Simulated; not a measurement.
# Sc3OsC4, a composed functional: a self-consistent calculation at fixed positions

Program: an electronic-structure code (development build), plane waves with its own PAW datasets. The cell is strained, with displaced atoms. It was generated, and needn't be a real material.

## Input

Lengths are in Å, energies in eV and positions fractional. Keys for the starting density, mixing and convergence are left out.

```yaml
crystal:
  lattice:
    - [-0.011322, 4.466117, -0.002472]
    - [3.291262, -0.00841, 0.02947]
    - [1.585243, 2.232264, -6.16582]
  atoms:
    - { symbol: Sc, position: [0.503747, 0.034304, 0.007775] }
    - { symbol: Sc, position: [0.195169, 0.201241, 0.623487] }
    - { symbol: Sc, position: [0.798377, 0.791787, 0.396124] }
    - { symbol: Os, position: [0.992179, 0.47605, 0.999285] }
    - { symbol: C, position: [0.529876, 0.392729, 0.254385] }
    - { symbol: C, position: [0.19669, 0.362067, 0.272988] }
    - { symbol: C, position: [0.474816, 0.631555, 0.748567] }
    - { symbol: C, position: [0.784997, 0.638488, 0.754383] }
kpoints:
  mp_grid: { grid: [3, 4, 2], shift: [0, 0, 0] }
magnetization:
  spin_polarized: false
scf:
  occupations: { method: fermi_dirac }
hamiltonian:
  pseudopotentials: { kind: paw }
  xc: { exchange: pbesol, correlation: pbesol, exx: { coeff: 0.419 } }
basis:
  ecutwfc: 420
```

## Result

The hybrid ran on the mesh above. Its free energy and density were then corrected to a 4×6×3 mesh, by adding the change that a PBEsol run showed between the two meshes.

- Free energy: -18682.6065 eV per cell, -2335.3258 eV per atom (its zero depends on the PAW datasets)
- Valence electrons: 65
- k-points at the start of the run: 14
- Spin: not polarised

Electrons near each atom are the smooth valence density's integral over a sphere (radii in Å: Sc 1.40, Os 1.40, C 1.06). The spheres may overlap, only waves up to 11 Å⁻¹ are summed, and the values aren't ionic charges.

| Atom | Electrons |
|---|---|
| Sc 1 | 10.06 |
| Sc 2 | 9.84 |
| Sc 3 | 9.84 |
| Os 4 | 15.23 |
| C 5 | 4.18 |
| C 6 | 4.13 |
| C 7 | 4.26 |
| C 8 | 4.29 |

Long-wave Fourier components of the smooth valence density, as its integral over the cell times exp(-iG·r), in electrons:

| h k l | d, Å | Re | Im |
|---|---|---|---|
| 0 0 1 | 6.179 | 8.57 | 0.50 |
| 1 0 1 | 4.202 | 5.20 | 1.11 |
| 1 0 0 | 4.199 | 4.67 | 1.06 |
| 0 1 0 | 3.194 | -6.27 | -2.52 |
| 0 1 1 | 3.166 | -4.49 | -2.89 |
| 0 0 2 | 3.089 | 8.09 | 0.17 |
| 1 0 2 | 3.029 | -4.52 | 2.45 |
| 1 0 -1 | 3.026 | -4.39 | 0.01 |
| 1 -1 0 | 2.656 | 2.73 | -0.04 |
| 1 1 1 | 2.643 | 2.20 | -0.49 |
| 0 1 -1 | 2.594 | -5.24 | -2.75 |
| 0 1 2 | 2.549 | -6.14 | -2.72 |
| 1 -1 1 | 2.453 | -20.4 | 0.21 |
| 1 1 0 | 2.442 | -20.6 | -1.02 |

This state isn't known to be the ground state.
